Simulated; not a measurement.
# Pr2O4, r2SCAN +U: a self-consistent calculation at fixed positions

Program: an electronic-structure code (development build), plane waves with its own PAW datasets. The cell is a known structure type with other elements put in, at an estimated volume. It was generated, and needn't be a real material.

## Input

Lengths are in Å, energies in eV and positions fractional. Keys for the starting density, mixing and convergence are left out.

```yaml
crystal:
  lattice:
    - [2.69115942, 2.69115942, 0.0]
    - [-2.69115942, 2.69115942, 0.0]
    - [0.0, 0.0, 5.38231883]
  atoms:
    - { symbol: Pr, position: [0.0, 0.0, 0.0], spin: 1.0 }
    - { symbol: Pr, position: [0.5, 0.5, 0.5], spin: 1.0 }
    - { symbol: O, position: [0.5, 0.0, 0.25] }
    - { symbol: O, position: [0.0, 0.5, 0.75] }
    - { symbol: O, position: [0.5, 0.0, 0.75] }
    - { symbol: O, position: [0.0, 0.5, 0.25] }
kpoints:
  mp_grid: { grid: [5, 5, 4], shift: [0.0, 0.0, 0.5] }
magnetization:
  spin_polarized: true
scf:
  occupations: { method: fermi_dirac, width: 0.038 }
hamiltonian:
  pseudopotentials: { kind: paw }
  xc: r2scan
  hubbard:
    projectors: all-electron-ortho-atomic
    sites: [{ species: Pr, l: f, u_eff: 4.66 }]
basis:
  ecutwfc: 500
```

## Result

- Free energy: -16178.0671 eV per cell, -2696.3445 eV per atom (its zero depends on the PAW datasets)
- Energy extrapolated to zero smearing: -16178.0671 eV per cell
- Valence electrons: 50
- k-points at the start of the run: 50 (the crystal's symmetry wasn't imposed)
- Spin: collinear
- Total spin moment of the cell: about 2.0 μB

Electrons near each atom are the smooth valence density's integral over a sphere (radii in Å: Pr 1.40, O 0.95). The spheres may overlap, only waves up to 11 Å⁻¹ are summed, and the values aren't ionic charges. The spin moments are the program's own, from other spheres that don't overlap.

| Atom | Electrons | Spin moment, μB |
|---|---|---|
| Pr 1 | 10.41 | 1.16 |
| Pr 2 | 10.41 | 1.16 |
| O 3 | 5.75 | -0.11 |
| O 4 | 5.75 | -0.11 |
| O 5 | 5.75 | -0.11 |
| O 6 | 5.75 | -0.11 |

Long-wave Fourier components of the smooth valence density, as its integral over the cell times exp(-iG·r), in electrons:

| h k l | d, Å | Re | Im |
|---|---|---|---|
| 0 1 1 | 3.107 | 11.5 | 0.00 |
| 0 1 -1 | 3.107 | 11.5 | 0.00 |
| 1 0 1 | 3.107 | 11.5 | 0.00 |
| 1 0 -1 | 3.107 | 11.5 | 0.00 |
| 1 1 0 | 2.691 | -7.78 | 0.00 |
| 1 -1 0 | 2.691 | -7.79 | 0.00 |
| 0 0 2 | 2.691 | -7.78 | 0.00 |
| 0 2 0 | 1.903 | 15.1 | 0.00 |
| 2 0 0 | 1.903 | 15.1 | 0.00 |
| 1 1 2 | 1.903 | 15.1 | 0.00 |
| 1 1 -2 | 1.903 | 15.1 | 0.00 |
| 1 -1 2 | 1.903 | 15.1 | 0.00 |
| 1 -1 -2 | 1.903 | 15.1 | 0.00 |
| 0 2 1 | 1.794 | -0.03 | 0.00 |

This state isn't known to be the ground state. An open f shell has many self-consistent states, and a run often ends in a higher one.
